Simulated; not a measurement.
# O6Ga2Sn2, a composed functional: a self-consistent calculation at fixed positions

Program: an electronic-structure code (development build), plane waves with its own PAW datasets. The cell is a known structure type with other elements put in, at an estimated volume, with no exact symmetry. It was generated, and needn't be a real material.

## Input

Lengths are in Å, energies in eV and positions fractional. Keys for the starting density, mixing and convergence are left out.

```yaml
crystal:
  lattice:
    - [1.58666523, 2.83440788, 0.01219854]
    - [-1.66672921, 2.8806331, 0.02861537]
    - [-0.0597122, 0.08570494, 11.97977185]
  atoms:
    - { symbol: O, position: [0.332692, 0.304388, 0.084246] }
    - { symbol: O, position: [0.7137, 0.630619, 0.59761] }
    - { symbol: O, position: [0.360234, 0.377862, 0.409436] }
    - { symbol: O, position: [0.528059, 0.710119, 0.906792] }
    - { symbol: O, position: [0.024293, 0.958811, 0.244592] }
    - { symbol: O, position: [0.975351, 0.028502, 0.748776] }
    - { symbol: Ga, position: [0.277801, 0.336377, 0.27945] }
    - { symbol: Ga, position: [0.648094, 0.638014, 0.749764] }
    - { symbol: Sn, position: [0.053655, 0.971965, 0.02925] }
    - { symbol: Sn, position: [0.931912, 0.998301, 0.515961] }
kpoints:
  mp_grid: { grid: [6, 6, 2], shift: [0.0, 0.0, 0.0] }
magnetization:
  spin_polarized: false
scf:
  occupations: { method: fermi_dirac }
  lower_state_search: "off"
hamiltonian:
  pseudopotentials: { kind: paw }
  xc: { exchange: r2scan, correlation: pbesol }
basis:
  ecutwfc: 500
```

## Result

- Free energy: -23103.1081 eV per cell, -2310.3108 eV per atom (its zero depends on the PAW datasets)
- Energy extrapolated to zero smearing: -23103.0675 eV per cell
- Valence electrons: 90
- k-points at the start of the run: 40
- Spin: not polarised

Electrons near each atom are the smooth valence density's integral over a sphere (radii in Å: O 0.95, Ga 1.40, Sn 1.40). The spheres may overlap, only waves up to 11 Å⁻¹ are summed, and the values aren't ionic charges.

| Atom | Electrons |
|---|---|
| O 1 | 5.92 |
| O 2 | 5.93 |
| O 3 | 6.00 |
| O 4 | 5.77 |
| O 5 | 5.83 |
| O 6 | 5.90 |
| Ga 7 | 13.77 |
| Ga 8 | 13.54 |
| Sn 9 | 12.78 |
| Sn 10 | 12.61 |

Long-wave Fourier components of the smooth valence density, as its integral over the cell times exp(-iG·r), in electrons:

| h k l | d, Å | Re | Im |
|---|---|---|---|
| 0 0 1 | 11.978 | -2.13 | -0.33 |
| 0 0 2 | 5.989 | -1.72 | -2.67 |
| 0 0 3 | 3.993 | 4.93 | -3.97 |
| 0 0 4 | 2.995 | 26.0 | -13.7 |
| 0 1 0 | 2.861 | 5.26 | 1.21 |
| 1 1 0 | 2.857 | 9.72 | -0.72 |
| 1 0 0 | 2.793 | 5.96 | -3.09 |
| 0 1 1 | 2.793 | -16.1 | 0.95 |
| 1 1 1 | 2.787 | 24.4 | -2.57 |
| 0 1 -1 | 2.773 | 23.1 | 4.09 |
| 1 1 -1 | 2.770 | -20.6 | -10.9 |
| 1 0 -1 | 2.721 | 21.9 | -2.49 |
| 1 0 1 | 2.719 | -25.4 | -11.6 |
| 0 1 2 | 2.598 | 13.2 | -4.93 |

This state isn't known to be the ground state.
